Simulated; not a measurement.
# Cu4Br4, r2SCAN: a self-consistent calculation at fixed positions

Program: an electronic-structure code (development build), plane waves with its own PAW datasets. The cell is strained, with displaced atoms. It was generated, and needn't be a real material.

## Input

Lengths are in Å, energies in eV and positions fractional. Keys for the starting density, mixing and convergence are left out.

```yaml
crystal:
  lattice:
    - [-5.856136, 0.045912, -0.098206]
    - [0.098206, -0.043263, 5.89796]
    - [2.931259, 5.705822, 2.95482]
  atoms:
    - { symbol: Cu, position: [0.045024, 0.897647, 0.060722] }
    - { symbol: Cu, position: [0.490383, 0.510498, 0.981954] }
    - { symbol: Cu, position: [0.643066, 0.859057, 0.400434] }
    - { symbol: Cu, position: [0.235608, 0.253236, 0.461424] }
    - { symbol: Br, position: [0.832396, 0.163188, 0.220543] }
    - { symbol: Br, position: [0.337175, 0.597804, 0.232873] }
    - { symbol: Br, position: [0.670977, 0.841347, 0.778288] }
    - { symbol: Br, position: [0.065624, 0.381643, 0.756472] }
kpoints:
  mp_grid: { grid: [4, 4, 3], shift: [0.0, 0.0, 0.5] }
magnetization:
  spin_polarized: false
scf:
  occupations: { method: fermi_dirac }
  lower_state_search: "off"
hamiltonian:
  pseudopotentials: { kind: paw }
  xc: r2scan
basis:
  ecutwfc: 500
```

## Result

- Free energy: -37697.3761 eV per cell, -4712.1720 eV per atom (its zero depends on the PAW datasets)
- Energy extrapolated to zero smearing: -37697.3760 eV per cell
- Valence electrons: 104
- k-points at the start of the run: 26
- Spin: not polarised

Electrons near each atom are the smooth valence density's integral over a sphere (radii in Å: Cu 1.40, Br 1.40). The spheres may overlap, only waves up to 11 Å⁻¹ are summed, and the values aren't ionic charges.

| Atom | Electrons |
|---|---|
| Cu 1 | 18.69 |
| Cu 2 | 18.43 |
| Cu 3 | 18.36 |
| Cu 4 | 18.34 |
| Br 5 | 6.22 |
| Br 6 | 6.56 |
| Br 7 | 6.21 |
| Br 8 | 6.06 |

Long-wave Fourier components of the smooth valence density, as the integral over the cell of the density times exp(-iG·r), in electrons:

| h k l | d, Å | Re | Im |
|---|---|---|---|
| 0 0 1 | 5.749 | 5.26 | -18.8 |
| 0 1 0 | 5.277 | 4.47 | 6.91 |
| 1 0 0 | 5.249 | -7.55 | -6.91 |
| 0 1 1 | 5.215 | -7.13 | 3.81 |
| 1 0 -1 | 5.184 | 5.59 | 0.93 |
| 1 -1 -1 | 4.224 | 1.63 | -17.8 |
| 1 1 0 | 4.086 | -1.22 | 5.49 |
| 1 -1 0 | 3.440 | 41.3 | 19.4 |
| 1 -1 -2 | 3.370 | 60.8 | -21.3 |
| 1 1 1 | 3.332 | 59.8 | 1.93 |
| 1 1 -1 | 3.329 | 51.4 | 9.80 |
| 0 1 -1 | 3.235 | -16.1 | 26.1 |
| 1 0 1 | 3.229 | 5.00 | 0.46 |
| 0 1 2 | 3.192 | -0.86 | -4.16 |

This state isn't known to be the ground state.
